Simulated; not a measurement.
# F6MoK2, a composed functional: a self-consistent calculation at fixed positions

Program: an electronic-structure code (development build), plane waves with its own PAW datasets. The cell is a known structure type with other elements put in, at an estimated volume. It was generated, and needn't be a real material.

## Input

Lengths are in Å, energies in eV and positions fractional. Keys for the starting density, mixing and convergence are left out.

```yaml
crystal:
  lattice:
    - [2.93083, 5.076342, 0.0]
    - [-2.93083, 5.076342, 0.0]
    - [0.0, 0.0, 4.597399]
  atoms:
    - { symbol: F, position: [0.1617, 0.6766, 0.7724] }
    - { symbol: F, position: [0.1617, 0.1617, 0.7724] }
    - { symbol: F, position: [0.6766, 0.1617, 0.7724] }
    - { symbol: F, position: [0.8383, 0.3234, 0.2276] }
    - { symbol: F, position: [0.3234, 0.8383, 0.2276] }
    - { symbol: F, position: [0.8383, 0.8383, 0.2276] }
    - { symbol: Mo, position: [0.0, 0.0, 0.0] }
    - { symbol: K, position: [0.3333, 0.3334, 0.3007] }
    - { symbol: K, position: [0.6667, 0.6666, 0.6993] }
kpoints:
  mp_grid: { grid: [2, 2, 3], shift: [0, 0, 0] }
magnetization:
  spin_polarized: false
scf:
  occupations: { method: fermi_dirac }
hamiltonian:
  pseudopotentials: { kind: paw }
  xc: { preset: r2scan0, exx: 0.364 }
basis:
  ecutwfc: 500
```

## Result

The hybrid ran on the mesh above. Its free energy and density were then corrected to a 4×4×4 mesh, by adding the change that an r2SCAN run showed between the two meshes.

- Free energy: -12913.5303 eV per cell, -1434.8367 eV per atom (its zero depends on the PAW datasets)
- Valence electrons: 74
- k-points at the start of the run: 6
- Spin: not polarised

Electrons near each atom are the smooth valence density's integral over a sphere (radii in Å: F 0.96, Mo 1.40, K 1.40). The spheres may overlap, only waves up to 11 Å⁻¹ are summed, and the values aren't ionic charges.

| Atom | Electrons |
|---|---|
| F 1 | 6.80 |
| F 2 | 6.80 |
| F 3 | 6.80 |
| F 4 | 6.80 |
| F 5 | 6.80 |
| F 6 | 6.80 |
| Mo 7 | 13.17 |
| K 8 | 7.80 |
| K 9 | 7.80 |

Long-wave Fourier components of the smooth valence density, as its integral over the cell times exp(-iG·r), in electrons:

| h k l | d, Å | Re | Im |
|---|---|---|---|
| 0 1 0 | 5.076 | 11.7 | 0.00 |
| 1 1 0 | 5.076 | 11.7 | 0.00 |
| 1 0 0 | 5.076 | 11.7 | 0.00 |
| 0 0 1 | 4.597 | 11.3 | 0.00 |
| 0 1 1 | 3.408 | 11.1 | 0.00 |
| 0 1 -1 | 3.408 | 10.8 | 0.00 |
| 1 1 1 | 3.408 | 10.8 | 0.00 |
| 1 1 -1 | 3.408 | 11.1 | 0.00 |
| 1 0 1 | 3.408 | 11.1 | 0.00 |
| 1 0 -1 | 3.408 | 10.8 | 0.00 |
| 1 2 0 | 2.931 | 6.51 | 0.00 |
| 1 -1 0 | 2.931 | 6.51 | 0.00 |
| 2 1 0 | 2.931 | 6.51 | 0.00 |
| 0 2 0 | 2.538 | -12.7 | 0.00 |

This state isn't known to be the ground state.
